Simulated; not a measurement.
# Ru3Cd3Pr3, PBE: a self-consistent calculation at fixed positions

Program: an electronic-structure code (development build), plane waves with its own PAW datasets. The cell is a known structure type with other elements put in, then strained and with its atoms displaced. It was generated, and needn't be a real material.

## Input

Lengths are in Å, energies in eV and positions fractional. Keys for the starting density, mixing and convergence are left out.

```yaml
crystal:
  lattice:
    - [7.586588, 0.002425, 0.000919]
    - [-3.791194, 6.564667, 0.028919]
    - [0.000483, 0.017838, 3.989921]
  atoms:
    - { symbol: Ru, position: [0.32273, 0.657099, 0.998674] }
    - { symbol: Ru, position: [0.656135, 0.3373, 0.967624] }
    - { symbol: Cd, position: [0.267329, 0.994246, 0.00969] }
    - { symbol: Cd, position: [0.713905, 0.737192, 0.003278] }
    - { symbol: Cd, position: [0.009949, 0.267595, 0.008424] }
    - { symbol: Ru, position: [0.033585, 0.999307, 0.494408] }
    - { symbol: Pr, position: [0.576339, 0.985538, 0.491341] }
    - { symbol: Pr, position: [0.388959, 0.38915, 0.480256] }
    - { symbol: Pr, position: [0.016274, 0.591653, 0.500143] }
kpoints:
  mp_grid: { grid: [3, 3, 5], shift: [0.5, 0.5, 0.0] }
magnetization:
  spin_polarized: false
scf:
  occupations: { method: gaussian, width: 0.0581 }
  lower_state_search: "off"
hamiltonian:
  pseudopotentials: { kind: paw }
  xc: pbe
basis:
  ecutwfc: 420
```

## Result

- Free energy: -63202.0658 eV per cell, -7022.4518 eV per atom (its zero depends on the PAW datasets)
- Energy extrapolated to zero smearing: -63202.0222 eV per cell
- Valence electrons: 147
- k-points at the start of the run: 23
- Spin: not polarised

Electrons near each atom are the smooth valence density's integral over a sphere (radii in Å: Ru 1.40, Cd 1.40, Pr 1.40). The spheres may overlap, only waves up to 11 Å⁻¹ are summed, and the values aren't ionic charges.

| Atom | Electrons |
|---|---|
| Ru 1 | 15.19 |
| Ru 2 | 15.01 |
| Cd 3 | 19.03 |
| Cd 4 | 18.86 |
| Cd 5 | 18.90 |
| Ru 6 | 15.03 |
| Pr 7 | 10.44 |
| Pr 8 | 10.51 |
| Pr 9 | 10.48 |

Long-wave Fourier components of the smooth valence density, as its integral over the cell times exp(-iG·r), in electrons:

| h k l | d, Å | Re | Im |
|---|---|---|---|
| 1 0 0 | 6.571 | 4.80 | -8.51 |
| 1 -1 0 | 6.567 | 7.46 | -0.01 |
| 0 1 0 | 6.566 | 7.19 | 0.42 |
| 0 0 1 | 3.990 | 35.7 | -1.41 |
| 2 -1 0 | 3.793 | 4.41 | 17.6 |
| 1 1 0 | 3.792 | 4.68 | -20.9 |
| 1 -2 0 | 3.790 | 9.63 | -19.0 |
| 0 1 1 | 3.423 | -5.66 | -1.53 |
| 1 0 1 | 3.417 | -10.1 | 0.77 |
| 1 -1 -1 | 3.416 | -5.97 | 5.78 |
| 1 -1 1 | 3.403 | -2.02 | 1.78 |
| 1 0 -1 | 3.403 | -4.42 | 3.35 |
| 0 1 -1 | 3.396 | -7.35 | 2.66 |
| 2 0 0 | 3.285 | -2.54 | -10.9 |

This state isn't known to be the ground state.
